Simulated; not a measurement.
# Yb3SnO, PBE: a self-consistent calculation at fixed positions

Program: an electronic-structure code (development build), plane waves with its own PAW datasets. The cell is a known structure type with other elements put in, then strained and with its atoms displaced. It was generated, and needn't be a real material.

## Input

Lengths are in Å, energies in eV and positions fractional. Keys for the starting density, mixing and convergence are left out.

```yaml
crystal:
  lattice:
    - [4.791698, 0.018043, 0.008271]
    - [0.018043, 4.820668, -0.015009]
    - [0.008271, -0.015009, 4.804082]
  atoms:
    - { symbol: Yb, position: [0.516344, 0.993886, 0.989063] }
    - { symbol: Yb, position: [0.989367, 0.50597, 0.998702] }
    - { symbol: Yb, position: [0.997874, 0.996097, 0.514377] }
    - { symbol: Sn, position: [0.49246, 0.516168, 0.476297] }
    - { symbol: O, position: [0.991672, 0.991412, 0.017083] }
kpoints:
  mp_grid: { grid: [4, 4, 4], shift: [0.0, 0.0, 0.0] }
magnetization:
  spin_polarized: false
scf:
  occupations: { method: fermi_dirac }
  lower_state_search: "off"
hamiltonian:
  pseudopotentials: { kind: paw }
  xc: pbe
basis:
  ecutwfc: 420
```

## Result

- Free energy: -47981.8446 eV per cell, -9596.3689 eV per atom (its zero depends on the PAW datasets)
- Energy extrapolated to zero smearing: -47981.7621 eV per cell
- Valence electrons: 92
- k-points at the start of the run: 36
- Spin: not polarised

Electrons near each atom are the smooth valence density's integral over a sphere (radii in Å: Yb 1.40, Sn 1.40, O 0.95). The spheres may overlap, only waves up to 11 Å⁻¹ are summed, and the values aren't ionic charges.

| Atom | Electrons |
|---|---|
| Yb 1 | 22.16 |
| Yb 2 | 22.14 |
| Yb 3 | 22.14 |
| Sn 4 | 12.32 |
| O 5 | 5.68 |

Long-wave Fourier components of the smooth valence density, as its integral over the cell times exp(-iG·r), in electrons:

| h k l | d, Å | Re | Im |
|---|---|---|---|
| 0 1 0 | 4.821 | 14.4 | 3.48 |
| 0 0 1 | 4.804 | 14.5 | 1.15 |
| 1 0 0 | 4.792 | 14.5 | 3.46 |
| 0 1 -1 | 3.413 | -3.97 | -3.23 |
| 1 1 0 | 3.411 | -3.76 | 1.32 |
| 1 0 1 | 3.398 | -3.93 | 4.79 |
| 0 1 1 | 3.392 | -3.83 | 3.74 |
| 1 0 -1 | 3.387 | -3.54 | 2.07 |
| 1 -1 0 | 3.386 | -3.59 | 1.78 |
| 1 1 -1 | 2.784 | -50.1 | 2.19 |
| 1 1 1 | 2.779 | -50.3 | -0.55 |
| 1 -1 1 | 2.776 | -49.8 | -1.72 |
| 1 -1 -1 | 2.759 | -49.7 | 0.97 |
| 0 2 0 | 2.410 | 52.6 | -0.18 |

This state isn't known to be the ground state.
